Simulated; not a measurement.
# CdRb2Se2O6, PBE: a self-consistent calculation at fixed positions

Program: an electronic-structure code (development build), plane waves with its own PAW datasets. The cell is strained, with displaced atoms. It was generated, and needn't be a real material.

## Input

Lengths are in Å, energies in eV and positions fractional. Keys for the starting density, mixing and convergence are left out.

```yaml
crystal:
  lattice:
    - [5.773504, 0.109598, 0.028576]
    - [-2.791837, 5.06562, 0.051246]
    - [-2.822533, 1.738285, 6.507182]
  atoms:
    - { symbol: Cd, position: [0.000824, 0.995303, 0.99767] }
    - { symbol: Rb, position: [0.801654, 0.198363, 0.408165] }
    - { symbol: Rb, position: [0.19832, 0.805263, 0.587886] }
    - { symbol: Se, position: [0.632455, 0.373223, 0.885645] }
    - { symbol: Se, position: [0.365769, 0.626257, 0.118231] }
    - { symbol: O, position: [0.737679, 0.25091, 0.770711] }
    - { symbol: O, position: [0.741577, 0.717299, 0.774408] }
    - { symbol: O, position: [0.277993, 0.249983, 0.776686] }
    - { symbol: O, position: [0.254461, 0.743601, 0.22867] }
    - { symbol: O, position: [0.720001, 0.741388, 0.23327] }
    - { symbol: O, position: [0.25179, 0.279438, 0.228984] }
kpoints:
  mp_grid: { grid: [4, 4, 3], shift: [0.5, 0.5, 0.5] }
magnetization:
  spin_polarized: false
scf:
  occupations: { method: fermi_dirac }
  lower_state_search: "off"
hamiltonian:
  pseudopotentials: { kind: paw }
  xc: pbe
basis:
  ecutwfc: 420
```

## Result

- Free energy: -29130.8074 eV per cell, -2648.2552 eV per atom (its zero depends on the PAW datasets)
- Energy extrapolated to zero smearing: -29130.8074 eV per cell
- Valence electrons: 106
- k-points at the start of the run: 24
- Spin: not polarised

Electrons near each atom are the smooth valence density's integral over a sphere (radii in Å: Cd 1.40, Rb 1.40, Se 1.40, O 0.95). The spheres may overlap, only waves up to 11 Å⁻¹ are summed, and the values aren't ionic charges.

| Atom | Electrons |
|---|---|
| Cd 1 | 18.63 |
| Rb 2 | 7.46 |
| Rb 3 | 7.45 |
| Se 4 | 16.61 |
| Se 5 | 16.64 |
| O 6 | 5.75 |
| O 7 | 5.72 |
| O 8 | 5.66 |
| O 9 | 5.78 |
| O 10 | 5.64 |
| O 11 | 5.70 |

Long-wave Fourier components of the smooth valence density, as its integral over the cell times exp(-iG·r), in electrons:

| h k l | d, Å | Re | Im |
|---|---|---|---|
| 0 0 1 | 6.498 | 31.6 | -0.22 |
| 1 0 0 | 4.967 | 0.23 | -0.22 |
| 0 1 0 | 4.918 | -0.22 | 0.37 |
| 1 -1 -1 | 4.801 | -0.46 | -1.12 |
| 0 1 1 | 4.579 | 16.1 | 0.90 |
| 1 0 -1 | 4.486 | 17.1 | -0.04 |
| 1 -1 0 | 4.404 | 15.5 | -0.86 |
| 1 0 1 | 3.564 | -16.1 | -0.28 |
| 0 1 -1 | 3.484 | -16.2 | -0.67 |
| 1 -1 -2 | 3.480 | -16.3 | -2.29 |
| 0 0 2 | 3.249 | -6.47 | 1.17 |
| 0 1 2 | 3.140 | 40.7 | 0.60 |
| 1 0 -2 | 3.068 | 41.1 | -0.13 |
| 1 -1 1 | 3.055 | 40.0 | -0.32 |

This state isn't known to be the ground state.
